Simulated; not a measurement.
# F2Cu2Fe2Se2, a composed functional: a self-consistent calculation at fixed positions

Program: an electronic-structure code (development build), plane waves with its own PAW datasets. The cell is a known structure type with other elements put in, then strained and with its atoms displaced. It was generated, and needn't be a real material.

## Input

Lengths are in Å, energies in eV and positions fractional. Keys for the starting density, mixing and convergence are left out.

```yaml
crystal:
  lattice:
    - [3.739821, -0.065595, 0.01066]
    - [-0.065595, 3.68797, 0.055181]
    - [0.023151, 0.11984, 8.09096]
  atoms:
    - { symbol: F, position: [0.763837, 0.158603, 0.011897] }
    - { symbol: F, position: [0.29474, 0.783587, 0.00251] }
    - { symbol: Cu, position: [0.708894, 0.256743, 0.476115] }
    - { symbol: Cu, position: [0.249996, 0.662323, 0.480714] }
    - { symbol: Fe, position: [0.185542, 0.2215, 0.138499] }
    - { symbol: Fe, position: [0.781755, 0.711511, 0.842116] }
    - { symbol: Se, position: [0.2613, 0.242723, 0.669464] }
    - { symbol: Se, position: [0.725141, 0.698006, 0.312582] }
kpoints:
  mp_grid: { grid: [5, 5, 3], shift: [0.0, 0.0, 0.5] }
magnetization:
  spin_polarized: false
scf:
  occupations: { method: fermi_dirac }
  lower_state_search: "off"
hamiltonian:
  pseudopotentials: { kind: paw }
  xc: { exchange: rpbe, correlation: lyp }
basis:
  ecutwfc: 420
```

## Result

- Free energy: -34798.7279 eV per cell, -4349.8410 eV per atom (its zero depends on the PAW datasets)
- Energy extrapolated to zero smearing: -34798.4611 eV per cell
- Valence electrons: 116
- k-points at the start of the run: 38
- Spin: not polarised

Electrons near each atom are the smooth valence density's integral over a sphere (radii in Å: F 0.96, Cu 1.40, Fe 1.40, Se 1.40). The spheres may overlap, only waves up to 11 Å⁻¹ are summed, and the values aren't ionic charges.

| Atom | Electrons |
|---|---|
| F 1 | 6.72 |
| F 2 | 6.69 |
| Cu 3 | 19.28 |
| Cu 4 | 19.23 |
| Fe 5 | 15.39 |
| Fe 6 | 14.99 |
| Se 7 | 15.35 |
| Se 8 | 15.59 |

Long-wave Fourier components of the smooth valence density, as its integral over the cell times exp(-iG·r), in electrons:

| h k l | d, Å | Re | Im |
|---|---|---|---|
| 0 0 1 | 8.088 | -17.6 | -5.16 |
| 0 0 2 | 4.044 | 20.1 | 4.91 |
| 1 0 0 | 3.738 | -0.46 | 0.34 |
| 0 1 0 | 3.685 | -8.63 | -2.28 |
| 1 0 1 | 3.402 | 11.5 | 1.16 |
| 0 1 1 | 3.392 | 14.5 | 3.84 |
| 1 0 -1 | 3.385 | 5.11 | 1.43 |
| 0 1 -1 | 3.316 | 13.4 | 2.49 |
| 0 1 2 | 2.765 | -36.1 | -14.4 |
| 1 0 2 | 2.754 | -40.0 | -8.74 |
| 1 0 -2 | 2.736 | 30.8 | -1.03 |
| 0 0 3 | 2.696 | -15.6 | -12.7 |
| 0 1 -2 | 2.684 | 33.2 | 4.43 |
| 1 -1 0 | 2.672 | 5.98 | 1.59 |

This state isn't known to be the ground state.
